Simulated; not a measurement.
# BrBeAs3, r2SCAN: a self-consistent calculation at fixed positions

Program: an electronic-structure code (development build), plane waves with its own PAW datasets. The cell is a known structure type with other elements put in, at an estimated volume, with no exact symmetry. It was generated, and needn't be a real material.

## Input

Lengths are in Å, energies in eV and positions fractional. Keys for the starting density, mixing and convergence are left out.

```yaml
crystal:
  lattice:
    - [3.94348505, 0.03843037, -0.02595086]
    - [0.03843037, 3.90389111, 0.05851108]
    - [-0.02595086, 0.05851108, 4.0696845]
  atoms:
    - { symbol: Br, position: [0.494118, 0.514492, 0.497473] }
    - { symbol: Be, position: [0.009836, 0.007476, 0.994594] }
    - { symbol: As, position: [0.000118, 0.008895, 0.494193] }
    - { symbol: As, position: [0.492208, 0.002028, 0.99088] }
    - { symbol: As, position: [0.990977, 0.510876, 0.985714] }
kpoints:
  mp_grid: { grid: [5, 5, 5], shift: [0.0, 0.0, 0.5] }
magnetization:
  spin_polarized: false
scf:
  occupations: { method: fermi_dirac }
  lower_state_search: "off"
hamiltonian:
  pseudopotentials: { kind: paw }
  xc: r2scan
basis:
  ecutwfc: 500
```

## Result

- Free energy: -17471.3866 eV per cell, -3494.2773 eV per atom (its zero depends on the PAW datasets)
- Energy extrapolated to zero smearing: -17471.3605 eV per cell
- Valence electrons: 54
- k-points at the start of the run: 63
- Spin: not polarised

Electrons near each atom are the smooth valence density's integral over a sphere (radii in Å: Br 1.40, Be 1.31, As 1.40). The spheres may overlap, only waves up to 11 Å⁻¹ are summed, and the values aren't ionic charges.

| Atom | Electrons |
|---|---|
| Br 1 | 6.41 |
| Be 2 | 4.42 |
| As 3 | 14.49 |
| As 4 | 14.57 |
| As 5 | 14.59 |

Long-wave Fourier components of the smooth valence density, as its integral over the cell times exp(-iG·r), in electrons:

| h k l | d, Å | Re | Im |
|---|---|---|---|
| 0 0 1 | 4.068 | 8.66 | 1.28 |
| 1 0 0 | 3.943 | 8.65 | -0.15 |
| 0 1 0 | 3.902 | 8.65 | 0.32 |
| 0 1 1 | 2.859 | -6.48 | 0.22 |
| 1 0 -1 | 2.850 | -6.46 | 0.10 |
| 1 0 1 | 2.812 | -6.50 | 0.15 |
| 1 1 0 | 2.801 | -6.49 | -0.99 |
| 0 1 -1 | 2.775 | -6.34 | 1.40 |
| 1 -1 0 | 2.746 | -6.41 | -0.96 |
| 1 1 1 | 2.320 | -25.9 | -1.23 |
| 1 -1 -1 | 2.309 | -25.8 | -0.68 |
| 1 1 -1 | 2.295 | -25.6 | 1.80 |
| 1 -1 1 | 2.245 | -24.8 | -3.60 |
| 0 0 2 | 2.034 | 22.7 | 2.70 |

This state isn't known to be the ground state.
